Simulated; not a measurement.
# CdIn2Te4, r2SCAN: a self-consistent calculation at fixed positions

Program: an electronic-structure code (development build), plane waves with its own PAW datasets. The cell is strained, with displaced atoms. It was generated, and needn't be a real material.

## Input

Lengths are in Å, energies in eV and positions fractional. Keys for the starting density, mixing and convergence are left out.

```yaml
crystal:
  lattice:
    - [-0.072962, 6.348223, 0.00098]
    - [6.25791, -0.072962, -0.102487]
    - [3.194887, 3.136651, -6.451186]
  atoms:
    - { symbol: Cd, position: [0.999174, 0.033472, 0.990812] }
    - { symbol: In, position: [0.523374, 0.514754, 0.002228] }
    - { symbol: In, position: [0.767193, 0.244794, 0.529679] }
    - { symbol: Te, position: [0.33362, 0.41741, 0.726793] }
    - { symbol: Te, position: [0.613384, 0.133068, 0.236672] }
    - { symbol: Te, position: [0.868652, 0.864866, 0.750512] }
    - { symbol: Te, position: [0.10035, 0.632631, 0.25393] }
kpoints:
  mp_grid: { grid: [3, 3, 3], shift: [0.5, 0.5, 0.0] }
magnetization:
  spin_polarized: false
scf:
  occupations: { method: cold, width: 0.0824 }
  lower_state_search: "off"
hamiltonian:
  pseudopotentials: { kind: paw }
  xc: r2scan
basis:
  ecutwfc: 500
```

## Result

- Free energy: -47473.0429 eV per cell, -6781.8633 eV per atom (its zero depends on the PAW datasets)
- Energy extrapolated to zero smearing: -47473.0429 eV per cell
- Valence electrons: 110
- k-points at the start of the run: 14
- Spin: not polarised

Electrons near each atom are the smooth valence density's integral over a sphere (radii in Å: Cd 1.40, In 1.40, Te 1.40). The spheres may overlap, only waves up to 11 Å⁻¹ are summed, and the values aren't ionic charges.

| Atom | Electrons |
|---|---|
| Cd 1 | 18.83 |
| In 2 | 11.54 |
| In 3 | 11.47 |
| Te 4 | 14.11 |
| Te 5 | 14.20 |
| Te 6 | 14.31 |
| Te 7 | 14.19 |

Long-wave Fourier components of the smooth valence density, as its integral over the cell times exp(-iG·r), in electrons:

| h k l | d, Å | Re | Im |
|---|---|---|---|
| 0 0 1 | 6.398 | 17.0 | 2.77 |
| 0 1 1 | 5.692 | 7.53 | 6.31 |
| 1 0 1 | 5.686 | 6.20 | -3.05 |
| 1 0 0 | 5.685 | 11.1 | 11.4 |
| 0 1 0 | 5.548 | 3.96 | -9.92 |
| 1 -1 0 | 4.507 | 14.7 | 6.21 |
| 1 1 1 | 4.404 | 16.1 | -2.94 |
| 1 -1 -1 | 3.725 | 39.5 | -40.9 |
| 1 1 2 | 3.667 | 38.2 | -50.6 |
| 1 -1 1 | 3.645 | 20.7 | 41.8 |
| 1 1 0 | 3.589 | 29.1 | 37.4 |
| 0 1 2 | 3.578 | 2.02 | -10.3 |
| 1 0 2 | 3.541 | 6.37 | 14.5 |
| 1 0 -1 | 3.540 | 4.99 | -7.26 |

This state isn't known to be the ground state.
